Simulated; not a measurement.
# C4K4, PBE: a self-consistent calculation at fixed positions

Program: an electronic-structure code (development build), plane waves with its own PAW datasets. The cell is strained, with displaced atoms. It was generated, and needn't be a real material.

## Input

Lengths are in Å, energies in eV and positions fractional. Keys for the starting density, mixing and convergence are left out.

```yaml
crystal:
  lattice:
    - [4.010998, 6.329564, -0.005109]
    - [4.04119, -2.129026, -0.000317]
    - [-1.284102, 0.009096, -7.913463]
  atoms:
    - { symbol: C, position: [0.136292, 0.344638, 0.775103] }
    - { symbol: C, position: [0.638712, 0.929889, 0.755265] }
    - { symbol: C, position: [0.413639, 0.142928, 0.265414] }
    - { symbol: C, position: [0.876971, 0.595324, 0.23244] }
    - { symbol: K, position: [0.022942, 0.933775, 0.988815] }
    - { symbol: K, position: [0.499684, 0.599984, 0.006622] }
    - { symbol: K, position: [0.755258, 0.160426, 0.500802] }
    - { symbol: K, position: [0.273644, 0.71437, 0.491469] }
kpoints:
  mp_grid: { grid: [3, 4, 3], shift: [0.0, 0.5, 0.0] }
magnetization:
  spin_polarized: false
scf:
  occupations: { method: gaussian, width: 0.0612 }
  lower_state_search: "off"
hamiltonian:
  pseudopotentials: { kind: paw }
  xc: pbe
basis:
  ecutwfc: 420
```

## Result

- Free energy: -7131.4253 eV per cell, -891.4282 eV per atom (its zero depends on the PAW datasets)
- Energy extrapolated to zero smearing: -7131.3969 eV per cell
- Valence electrons: 52
- k-points at the start of the run: 18
- Spin: not polarised

Electrons near each atom are the smooth valence density's integral over a sphere (radii in Å: C 1.06, K 1.40). The spheres may overlap, only waves up to 11 Å⁻¹ are summed, and the values aren't ionic charges.

| Atom | Electrons |
|---|---|
| C 1 | 3.03 |
| C 2 | 3.04 |
| C 3 | 3.04 |
| C 4 | 3.02 |
| K 5 | 7.83 |
| K 6 | 7.82 |
| K 7 | 7.84 |
| K 8 | 7.81 |

Long-wave Fourier components of the smooth valence density, as its integral over the cell times exp(-iG·r), in electrons:

| h k l | d, Å | Re | Im |
|---|---|---|---|
| 0 0 1 | 7.914 | 0.79 | -0.17 |
| 1 0 0 | 7.449 | -1.50 | -0.32 |
| 1 0 -1 | 5.636 | 1.39 | -2.43 |
| 1 0 1 | 5.235 | 1.81 | 0.37 |
| 0 1 0 | 4.511 | 3.24 | 5.38 |
| 0 1 -1 | 4.171 | -2.82 | 3.14 |
| 1 1 0 | 3.982 | 11.3 | 3.02 |
| 0 0 2 | 3.957 | 13.2 | 1.97 |
| 1 1 -1 | 3.810 | -0.51 | -5.56 |
| 1 -1 0 | 3.746 | -1.55 | 5.78 |
| 2 0 0 | 3.725 | 0.54 | 0.22 |
| 0 1 1 | 3.707 | -1.04 | 7.39 |
| 1 0 -2 | 3.606 | -2.26 | -2.10 |
| 1 -1 1 | 3.490 | 9.85 | -3.24 |

This state isn't known to be the ground state.
